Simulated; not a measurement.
# TbPt3, PBE with spin-orbit coupling: a self-consistent calculation at fixed positions

Program: an electronic-structure code (development build), plane waves with its own PAW datasets. The cell matches entry 2310231 of the Crystallography Open Database, at 1.013 times its volume per atom.

## Input

Lengths are in Å, energies in eV and positions fractional. Keys for the starting density, mixing and convergence are left out.

```yaml
crystal:
  lattice:
    - [4.10095147, 0.0, 0.0]
    - [0.0, 4.10095147, 0.0]
    - [0.0, 0.0, 4.10095147]
  atoms:
    - { symbol: Tb, position: [0.0, 0.0, 0.0], spin: 6, spin_axis: [-0.65256, -0.3169, 0.68829] }
    - { symbol: Pt, position: [0.0, 0.5, 0.5] }
    - { symbol: Pt, position: [0.5, 0.0, 0.5] }
    - { symbol: Pt, position: [0.5, 0.5, 0.0] }
kpoints:
  mp_grid: { grid: [5, 5, 5], shift: [0.0, 0.0, 0.0] }
magnetization:
  noncollinear: true
  spin_orbit: true
scf:
  occupations: { method: fermi_dirac, width: 0.0685 }
hamiltonian:
  pseudopotentials: { kind: paw_fr }
  xc: pbe
basis:
  ecutwfc: 420
```

## Result

- Free energy: -47631.4563 eV per cell, -11907.8641 eV per atom (its zero depends on the PAW datasets)
- Energy extrapolated to zero smearing: -47631.3973 eV per cell
- Valence electrons: 73
- k-points at the start of the run: 63
- Spin: spinor wavefunctions
- Total spin moment of the cell: about (-3.6, -3.5, 3.5) μB

Electrons near each atom are the smooth valence density's integral over a sphere (radii in Å: Tb 1.40, Pt 1.40). The spheres may overlap, only waves up to 11 Å⁻¹ are summed, and the values aren't ionic charges. The spin moments are the program's own, under a smooth weight round each atom that overlaps its neighbours', so an atom can show some of a neighbour's spin and they needn't add up to the total.

| Atom | Electrons | Spin moment (x, y, z), μB |
|---|---|---|
| Tb 1 | 16.99 | -3.34, -3.32, 3.31 |
| Pt 2 | 17.01 | -0.03, -0.03, 0.03 |
| Pt 3 | 17.01 | -0.03, -0.03, 0.03 |
| Pt 4 | 17.01 | -0.03, -0.03, 0.03 |

Long-wave Fourier components of the smooth valence density, as its integral over the cell times exp(-iG·r), in electrons:

| h k l | d, Å | Re | Im |
|---|---|---|---|
| 0 0 1 | 4.101 | 0.51 | 0.00 |
| 0 1 0 | 4.101 | 0.51 | 0.00 |
| 1 0 0 | 4.101 | 0.51 | 0.00 |
| 0 1 1 | 2.900 | 0.67 | 0.00 |
| 0 1 -1 | 2.900 | 0.67 | 0.00 |
| 1 0 1 | 2.900 | 0.67 | 0.00 |
| 1 0 -1 | 2.900 | 0.67 | 0.00 |
| 1 1 0 | 2.900 | 0.67 | 0.00 |
| 1 -1 0 | 2.900 | 0.67 | 0.00 |
| 1 1 1 | 2.368 | 34.0 | 0.00 |
| 1 1 -1 | 2.368 | 34.0 | 0.00 |
| 1 -1 1 | 2.368 | 34.0 | 0.00 |
| 1 -1 -1 | 2.368 | 34.0 | 0.00 |
| 0 0 2 | 2.050 | 27.7 | 0.00 |

This state isn't known to be the ground state. An open f shell has many self-consistent states, and a run often ends in a higher one.
